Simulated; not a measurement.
# Hg4Cl8, PBE: a self-consistent calculation at fixed positions

Program: an electronic-structure code (development build), plane waves with its own PAW datasets. The cell is a slab in vacuum. It was generated, and needn't be a real material.

## Input

Lengths are in Å, energies in eV and positions fractional. Keys for the starting density, mixing and convergence are left out.

```yaml
crystal:
  lattice:
    - [5.948793, 0.0, 0.0]
    - [-0.075917, 4.334887, 0.0]
    - [0.0, 0.0, 29.56597023]
  atoms:
    - { symbol: Hg, position: [0.251881, 0.082783, 0.31777212] }
    - { symbol: Hg, position: [0.734982, 0.963948, 0.62642006] }
    - { symbol: Hg, position: [0.774825, 0.580343, 0.41258435] }
    - { symbol: Hg, position: [0.240906, 0.451914, 0.51978958] }
    - { symbol: Cl, position: [0.205004, 0.385677, 0.36892571] }
    - { symbol: Cl, position: [0.768135, 0.616261, 0.56884583] }
    - { symbol: Cl, position: [0.738636, 0.897925, 0.36326813] }
    - { symbol: Cl, position: [0.226071, 0.138358, 0.57998674] }
    - { symbol: Cl, position: [0.248459, 0.830193, 0.46355175] }
    - { symbol: Cl, position: [0.774425, 0.231212, 0.46876738] }
    - { symbol: Cl, position: [0.704237, 0.369202, 0.68222788] }
    - { symbol: Cl, position: [0.23436, 0.745749, 0.67809361] }
kpoints:
  mp_grid: { grid: [3, 4, 1], shift: [0.0, 0.0, 0.0] }
magnetization:
  spin_polarized: false
scf:
  occupations: { method: fermi_dirac }
hamiltonian:
  pseudopotentials: { kind: paw }
  xc: pbe
basis:
  ecutwfc: 420
efield:
  axis: 3
  dipole_correction: true
```

## Result

- Free energy: -63891.2342 eV per cell, -5324.2695 eV per atom (its zero depends on the PAW datasets)
- Energy extrapolated to zero smearing: -63891.0824 eV per cell
- Valence electrons: 136
- k-points at the start of the run: 7
- Spin: not polarised

Electrons near each atom are the smooth valence density's integral over a sphere (radii in Å: Hg 1.40, Cl 1.28). The spheres may overlap, only waves up to 11 Å⁻¹ are summed, and the values aren't ionic charges.

| Atom | Electrons |
|---|---|
| Hg 1 | 18.80 |
| Hg 2 | 18.51 |
| Hg 3 | 18.97 |
| Hg 4 | 18.61 |
| Cl 5 | 6.54 |
| Cl 6 | 6.24 |
| Cl 7 | 6.58 |
| Cl 8 | 6.24 |
| Cl 9 | 6.21 |
| Cl 10 | 6.27 |
| Cl 11 | 6.07 |
| Cl 12 | 5.93 |

Long-wave Fourier components of the smooth valence density, as the integral over the cell of the density times exp(-iG·r), in electrons:

| h k l | d, Å | Re | Im |
|---|---|---|---|
| 0 0 1 | 29.566 | -99.9 | -6.22 |
| 0 0 2 | 14.783 | 24.8 | 5.49 |
| 0 0 3 | 9.855 | 26.3 | 0.65 |
| 0 0 4 | 7.391 | -25.1 | -4.33 |
| 1 0 0 | 5.948 | 4.49 | -0.44 |
| 0 0 5 | 5.913 | -2.61 | 1.37 |
| 1 0 1 | 5.831 | -21.1 | -5.84 |
| 1 0 -1 | 5.831 | 11.6 | 1.33 |
| 1 0 2 | 5.518 | 14.6 | 7.08 |
| 1 0 -2 | 5.518 | -5.27 | -2.22 |
| 1 0 3 | 5.092 | 12.4 | 8.63 |
| 1 0 -3 | 5.092 | -18.5 | 14.3 |
| 0 0 6 | 4.928 | 16.4 | 3.28 |
| 1 0 4 | 4.634 | -35.0 | -34.9 |

This state isn't known to be the ground state.
